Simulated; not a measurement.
# Pd3Tl3Y3, PBE: a self-consistent calculation at fixed positions

Program: an electronic-structure code (development build), plane waves with its own PAW datasets. The cell is strained, with displaced atoms. It was generated, and needn't be a real material.

## Input

Lengths are in Å, energies in eV and positions fractional. Keys for the starting density, mixing and convergence are left out.

```yaml
crystal:
  lattice:
    - [3.755906, 6.484988, -0.021472]
    - [-4.025496, 6.640635, 0.009138]
    - [-0.014819, -0.003447, 3.669191]
  atoms:
    - { symbol: Pd, position: [0.998806, 0.00694, 0.486628] }
    - { symbol: Tl, position: [0.243596, 0.762401, 0.007942] }
    - { symbol: Tl, position: [0.753238, 0.995882, 0.005339] }
    - { symbol: Tl, position: [0.00251, 0.249208, 0.983119] }
    - { symbol: Pd, position: [0.340852, 0.331124, 0.00355] }
    - { symbol: Pd, position: [0.67326, 0.675659, 0.053895] }
    - { symbol: "Y", position: [0.582035, 0.434708, 0.514534] }
    - { symbol: "Y", position: [0.414759, 0.003, 0.512948] }
    - { symbol: "Y", position: [0.989746, 0.581346, 0.511076] }
kpoints:
  mp_grid: { grid: [3, 3, 5], shift: [0.5, 0.0, 0.0] }
magnetization:
  spin_polarized: false
scf:
  occupations: { method: fermi_dirac, width: 0.1031 }
  lower_state_search: "off"
hamiltonian:
  pseudopotentials: { kind: paw }
  xc: pbe
basis:
  ecutwfc: 420
```

## Result

- Free energy: -66801.8315 eV per cell, -7422.4257 eV per atom (its zero depends on the PAW datasets)
- Energy extrapolated to zero smearing: -66801.7232 eV per cell
- Valence electrons: 126
- k-points at the start of the run: 23
- Spin: not polarised

Electrons near each atom are the smooth valence density's integral over a sphere (radii in Å: Pd 1.40, Tl 1.40, Y 1.40). The spheres may overlap, only waves up to 11 Å⁻¹ are summed, and the values aren't ionic charges.

| Atom | Electrons |
|---|---|
| Pd 1 | 17.64 |
| Tl 2 | 11.53 |
| Tl 3 | 11.55 |
| Tl 4 | 11.55 |
| Pd 5 | 17.36 |
| Pd 6 | 17.46 |
| Y 7 | 8.90 |
| Y 8 | 8.92 |
| Y 9 | 8.94 |

Long-wave Fourier components of the smooth valence density, as its integral over the cell times exp(-iG·r), in electrons:

| h k l | d, Å | Re | Im |
|---|---|---|---|
| 0 1 0 | 6.811 | 5.95 | 0.53 |
| 1 0 0 | 6.573 | 5.13 | 1.11 |
| 1 1 0 | 6.559 | 3.03 | -1.40 |
| 1 -1 0 | 3.888 | 25.9 | 3.87 |
| 1 2 0 | 3.879 | 24.7 | 3.20 |
| 2 1 0 | 3.747 | 23.6 | -8.34 |
| 0 0 1 | 3.669 | 18.5 | -4.14 |
| 0 2 0 | 3.406 | 3.87 | 0.06 |
| 2 0 0 | 3.287 | 4.02 | 1.61 |
| 2 2 0 | 3.279 | 6.06 | -0.68 |
| 0 1 1 | 3.238 | -6.48 | 0.24 |
| 0 1 -1 | 3.222 | -15.6 | -0.38 |
| 1 0 -1 | 3.215 | -15.6 | -1.88 |
| 1 1 -1 | 3.205 | -11.1 | 1.71 |

This state isn't known to be the ground state.
